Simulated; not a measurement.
# Ir2O4, r2SCAN +U with spin-orbit coupling: a self-consistent calculation at fixed positions

Program: an electronic-structure code (development build), plane waves with its own PAW datasets. The cell is strained, with displaced atoms. It was generated, and needn't be a real material.

## Input

Lengths are in Å, energies in eV and positions fractional. Keys for the starting density, mixing and convergence are left out.

```yaml
crystal:
  lattice:
    - [4.540498, -0.00939, -0.011991]
    - [-0.00939, 4.437945, -0.009343]
    - [-0.008407, -0.006551, 3.157333]
  atoms:
    - { symbol: Ir, position: [0.959924, 0.00125, 0.965639] }
    - { symbol: Ir, position: [0.501784, 0.484924, 0.481362] }
    - { symbol: O, position: [0.311274, 0.273111, 0.995237] }
    - { symbol: O, position: [0.168283, 0.796235, 0.442321] }
    - { symbol: O, position: [0.67299, 0.674979, 0.982618] }
    - { symbol: O, position: [0.841239, 0.182927, 0.499846] }
kpoints:
  mp_grid: { grid: [4, 4, 6], shift: [0.0, 0.5, 0.0] }
magnetization:
  noncollinear: true
  spin_orbit: true
scf:
  occupations: { method: fermi_dirac }
hamiltonian:
  pseudopotentials: { kind: paw_fr }
  xc: r2scan
  hubbard:
    projectors: all-electron-ortho-atomic
    sites: [{ species: Ir, l: d, u: 3.19, j: 0.44 }]
basis:
  ecutwfc: 500
```

## Result

- Free energy: -26111.9915 eV per cell, -4351.9986 eV per atom (its zero depends on the PAW datasets)
- Energy extrapolated to zero smearing: -26111.9498 eV per cell
- Valence electrons: 58
- k-points at the start of the run: 48
- Spin: spinor wavefunctions, with every site's spin moment under 0.01 μB

Electrons near each atom are the smooth valence density's integral over a sphere (radii in Å: Ir 1.40, O 0.95). The spheres may overlap, only waves up to 11 Å⁻¹ are summed, and the values aren't ionic charges.

| Atom | Electrons |
|---|---|
| Ir 1 | 16.90 |
| Ir 2 | 16.43 |
| O 3 | 5.76 |
| O 4 | 5.73 |
| O 5 | 5.85 |
| O 6 | 5.95 |

Eigenvalues of the Hubbard occupation matrices (spin and orbital together):

- Ir 1 5d: 0.40 0.40 0.43 0.43 0.73 0.73 0.94 0.94 0.97 0.97
- Ir 2 5d: 0.38 0.38 0.40 0.40 0.84 0.84 0.94 0.94 0.97 0.97

Long-wave Fourier components of the smooth valence density, as the integral over the cell of the density times exp(-iG·r), in electrons:

| h k l | d, Å | Re | Im |
|---|---|---|---|
| 1 0 0 | 4.540 | 0.56 | 2.92 |
| 0 1 0 | 4.438 | 0.52 | -1.57 |
| 1 -1 0 | 3.180 | 23.4 | 0.99 |
| 1 1 0 | 3.167 | 22.5 | 2.25 |
| 0 0 1 | 3.157 | 0.08 | 0.01 |
| 1 0 -1 | 2.599 | 11.0 | -0.12 |
| 1 0 1 | 2.586 | 7.04 | 3.44 |
| 0 1 -1 | 2.578 | 10.4 | -1.77 |
| 0 1 1 | 2.568 | 12.3 | 2.50 |
| 2 0 0 | 2.270 | 5.49 | 2.99 |
| 1 1 -1 | 2.244 | -12.0 | 0.69 |
| 1 -1 -1 | 2.241 | 11.8 | -0.81 |
| 1 -1 1 | 2.240 | 9.21 | 3.08 |
| 1 1 1 | 2.228 | -11.5 | -0.99 |

A later search on this cell and these settings reached a state 9.3 meV per atom lower, so the state above isn't the ground state.
